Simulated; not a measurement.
# OHF, a composed functional: a self-consistent calculation at fixed positions

Program: an electronic-structure code (development build), plane waves with its own PAW datasets. The system is an isolated atom, molecule or cluster in a periodic box.

## Input

Lengths are in Å, energies in eV and positions fractional. Keys for the starting density, mixing and convergence are left out.

```yaml
crystal:
  lattice:
    - [9.83376, 0.0, 0.0]
    - [0.0, 11.144119, 0.0]
    - [0.0, 0.0, 10.565763]
  atoms:
    - { symbol: O, position: [0.486332794, 0.480358101, 0.45263932] }
    - { symbol: H, position: [0.49535387, 0.570851704, 0.476307186] }
    - { symbol: F, position: [0.513667206, 0.429148296, 0.54736068] }
kpoints:
  mp_grid: { grid: [1, 1, 1], shift: [0.0, 0.0, 0.0] }
magnetization:
  spin_polarized: false
scf:
  occupations: { method: fermi_dirac, width: 0.0281 }
  lower_state_search: "off"
hamiltonian:
  pseudopotentials: { kind: paw }
  xc: { exchange: { b88: 0.59, slater: 0.41 }, correlation: pbesol }
basis:
  ecutwfc: 420
```

## Result

- Free energy: -1371.7784 eV per cell, -457.2595 eV per atom (its zero depends on the PAW datasets)
- Energy extrapolated to zero smearing: -1371.7784 eV per cell
- Valence electrons: 14
- k-points at the start of the run: 1
- Spin: not polarised

Electrons near each atom are the smooth valence density's integral over a sphere (radii in Å: O 0.95, H 0.66, F 0.96). The spheres may overlap, only waves up to 11 Å⁻¹ are summed, and the values aren't ionic charges.

| Atom | Electrons |
|---|---|
| O 1 | 6.38 |
| H 2 | 0.89 |
| F 3 | 7.23 |

Long-wave Fourier components of the smooth valence density, as its integral over the cell times exp(-iG·r), in electrons:

| h k l | d, Å | Re | Im |
|---|---|---|---|
| 0 1 0 | 11.144 | -12.9 | -3.43 |
| 0 0 1 | 10.566 | -13.0 | 0.11 |
| 1 0 0 | 9.834 | -13.5 | 0.04 |
| 0 1 1 | 7.667 | 12.7 | 3.23 |
| 0 1 -1 | 7.667 | 11.3 | 3.12 |
| 1 1 0 | 7.373 | 12.6 | 3.32 |
| 1 -1 0 | 7.373 | 12.2 | -3.31 |
| 1 0 1 | 7.198 | 12.2 | -0.17 |
| 1 0 -1 | 7.198 | 12.9 | 0.09 |
| 1 1 1 | 6.047 | -12.1 | -3.02 |
| 1 1 -1 | 6.047 | -11.4 | -3.14 |
| 1 -1 1 | 6.047 | -10.4 | 2.95 |
| 1 -1 -1 | 6.047 | -12.3 | 3.19 |
| 0 2 0 | 5.572 | 9.93 | 5.90 |

This state isn't known to be the ground state.
